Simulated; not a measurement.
# B8W2Gd, r2SCAN: a self-consistent calculation at fixed positions

Program: an electronic-structure code (development build), plane waves with its own PAW datasets. The cell is a crystal's, with a point defect. It was generated, and needn't be a real material.

## Input

Lengths are in Å, energies in eV and positions fractional. Keys for the starting density, mixing and convergence are left out.

```yaml
crystal:
  lattice:
    - [3.803323, 4.880378, -0.104664]
    - [3.766305, -4.851704, -0.008732]
    - [0.05716, 0.037457, -3.883193]
  atoms:
    - { symbol: B, position: [0.388759, 0.384846, 0.491271] }
    - { symbol: B, position: [0.620267, 0.615385, 0.499832] }
    - { symbol: W, position: [0.169502, 0.181936, 0.998951] }
    - { symbol: W, position: [0.832639, 0.820646, 0.000462] }
    - { symbol: B, position: [0.093979, 0.898961, 0.504928] }
    - { symbol: B, position: [0.918108, 0.0899, 0.49612] }
    - { symbol: B, position: [0.392527, 0.088033, 0.509978] }
    - { symbol: B, position: [0.604493, 0.920441, 0.499865] }
    - { symbol: B, position: [0.086481, 0.400176, 0.49058] }
    - { symbol: B, position: [0.917023, 0.611421, 0.509257] }
    - { symbol: Gd, position: [0.30806, 0.698566, 0.004166] }
kpoints:
  mp_grid: { grid: [3, 3, 5], shift: [0.0, 0.5, 0.5] }
magnetization:
  spin_polarized: false
scf:
  occupations: { method: fermi_dirac }
  lower_state_search: standard
hamiltonian:
  pseudopotentials: { kind: paw }
  xc: r2scan
basis:
  ecutwfc: 500
```

## Result

- Free energy: -31383.7540 eV per cell, -2853.0685 eV per atom (its zero depends on the PAW datasets)
- Energy extrapolated to zero smearing: -31383.6364 eV per cell
- Valence electrons: 70
- k-points at the start of the run: 23
- Spin: not polarised

Electrons near each atom are the smooth valence density's integral over a sphere (radii in Å: B 1.15, W 1.40, Gd 1.40). The spheres may overlap, only waves up to 11 Å⁻¹ are summed, and the values aren't ionic charges.

| Atom | Electrons |
|---|---|
| B 1 | 3.00 |
| B 2 | 3.00 |
| W 3 | 12.36 |
| W 4 | 12.37 |
| B 5 | 3.09 |
| B 6 | 2.94 |
| B 7 | 2.85 |
| B 8 | 2.83 |
| B 9 | 2.90 |
| B 10 | 2.94 |
| Gd 11 | 15.89 |

Long-wave Fourier components of the smooth valence density, as its integral over the cell times exp(-iG·r), in electrons:

| h k l | d, Å | Re | Im |
|---|---|---|---|
| 1 0 0 | 5.994 | 6.82 | -14.4 |
| 0 1 0 | 5.953 | 5.69 | 14.5 |
| 1 -1 0 | 4.865 | 13.2 | 8.61 |
| 0 0 1 | 3.881 | 16.1 | -0.28 |
| 1 1 0 | 3.784 | -1.18 | -0.13 |
| 1 0 1 | 3.312 | 3.13 | -10.4 |
| 0 1 1 | 3.268 | 2.97 | 10.7 |
| 0 1 -1 | 3.234 | 2.59 | 10.1 |
| 1 0 -1 | 3.207 | 3.49 | -10.4 |
| 1 -1 1 | 3.063 | 5.16 | 7.17 |
| 1 -1 -1 | 3.006 | 4.01 | 6.78 |
| 2 0 0 | 2.997 | -11.7 | 6.76 |
| 2 -1 0 | 2.989 | 14.5 | 5.10 |
| 0 2 0 | 2.976 | -14.2 | -6.00 |

This state isn't known to be the ground state.
